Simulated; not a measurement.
# Al8As7, r2SCAN: a self-consistent calculation at fixed positions

Program: an electronic-structure code (development build), plane waves with its own PAW datasets. The cell is a crystal's, with a point defect. It was generated, and needn't be a real material.

## Input

Lengths are in Å, energies in eV and positions fractional. Keys for the starting density, mixing and convergence are left out.

```yaml
crystal:
  lattice:
    - [0.0, 5.63943286, 5.63943286]
    - [5.63943286, 0.0, 5.63943286]
    - [5.63943286, 5.63943286, 0.0]
  atoms:
    - { symbol: Al, position: [0.0, 0.0, 0.0] }
    - { symbol: Al, position: [0.0, 0.0, 0.5] }
    - { symbol: Al, position: [0.0, 0.5, 0.0] }
    - { symbol: Al, position: [0.021140013, 0.492953329, 0.492953329], spin: 0.25 }
    - { symbol: Al, position: [0.5, 0.0, 0.0] }
    - { symbol: Al, position: [0.492953329, 0.021140013, 0.492953329], spin: 0.25 }
    - { symbol: Al, position: [0.492953329, 0.492953329, 0.021140013], spin: 0.25 }
    - { symbol: Al, position: [0.492953329, 0.492953329, 0.492953329], spin: 0.25 }
    - { symbol: As, position: [0.125, 0.125, 0.125] }
    - { symbol: As, position: [0.125, 0.125, 0.625] }
    - { symbol: As, position: [0.125, 0.625, 0.125] }
    - { symbol: As, position: [0.125, 0.625, 0.625] }
    - { symbol: As, position: [0.625, 0.125, 0.125] }
    - { symbol: As, position: [0.625, 0.125, 0.625] }
    - { symbol: As, position: [0.625, 0.625, 0.125] }
kpoints:
  mp_grid: { grid: [3, 3, 3], shift: [0.0, 0.0, 0.0] }
magnetization:
  spin_polarized: true
scf:
  occupations: { method: fermi_dirac, width: 0.0181 }
hamiltonian:
  pseudopotentials: { kind: paw }
  xc: r2scan
basis:
  ecutwfc: 500
total_charge: 2
```

## Result

- Free energy: -38393.2639 eV per cell, -2559.5509 eV per atom (its zero depends on the PAW datasets)
- Energy extrapolated to zero smearing: -38393.2625 eV per cell
- Valence electrons: 127
- k-points at the start of the run: 4
- Spin: collinear, with every site's spin moment under 0.01 μB

Electrons near each atom are the smooth valence density's integral over a sphere (radii in Å: Al 1.40, As 1.40). The spheres may overlap, only waves up to 11 Å⁻¹ are summed, and the values aren't ionic charges.

| Atom | Electrons |
|---|---|
| Al 1 | 2.15 |
| Al 2 | 2.15 |
| Al 3 | 2.15 |
| Al 4 | 2.01 |
| Al 5 | 2.15 |
| Al 6 | 2.01 |
| Al 7 | 2.01 |
| Al 8 | 2.01 |
| As 9 | 14.31 |
| As 10 | 14.32 |
| As 11 | 14.32 |
| As 12 | 14.32 |
| As 13 | 14.32 |
| As 14 | 14.32 |
| As 15 | 14.32 |

Long-wave Fourier components of the smooth valence density, as its integral over the cell times exp(-iG·r), in electrons:

| h k l | d, Å | Re | Im |
|---|---|---|---|
| 0 0 1 | 6.512 | 9.84 | -10.3 |
| 0 1 0 | 6.512 | 9.84 | -10.3 |
| 1 0 0 | 6.512 | 9.84 | -10.3 |
| 1 1 1 | 6.512 | -9.84 | -10.3 |
| 0 1 1 | 5.639 | 0.00 | 14.0 |
| 1 0 1 | 5.639 | 0.00 | 14.0 |
| 1 1 0 | 5.639 | 0.00 | 14.0 |
| 0 1 -1 | 3.988 | -11.9 | 0.00 |
| 1 0 -1 | 3.988 | -11.9 | 0.00 |
| 1 1 2 | 3.988 | 11.9 | 0.00 |
| 1 2 1 | 3.988 | 11.9 | 0.00 |
| 1 -1 0 | 3.988 | -11.9 | 0.00 |
| 2 1 1 | 3.988 | 11.9 | 0.00 |
| 0 1 2 | 3.401 | -7.68 | -7.84 |

This state isn't known to be the ground state.
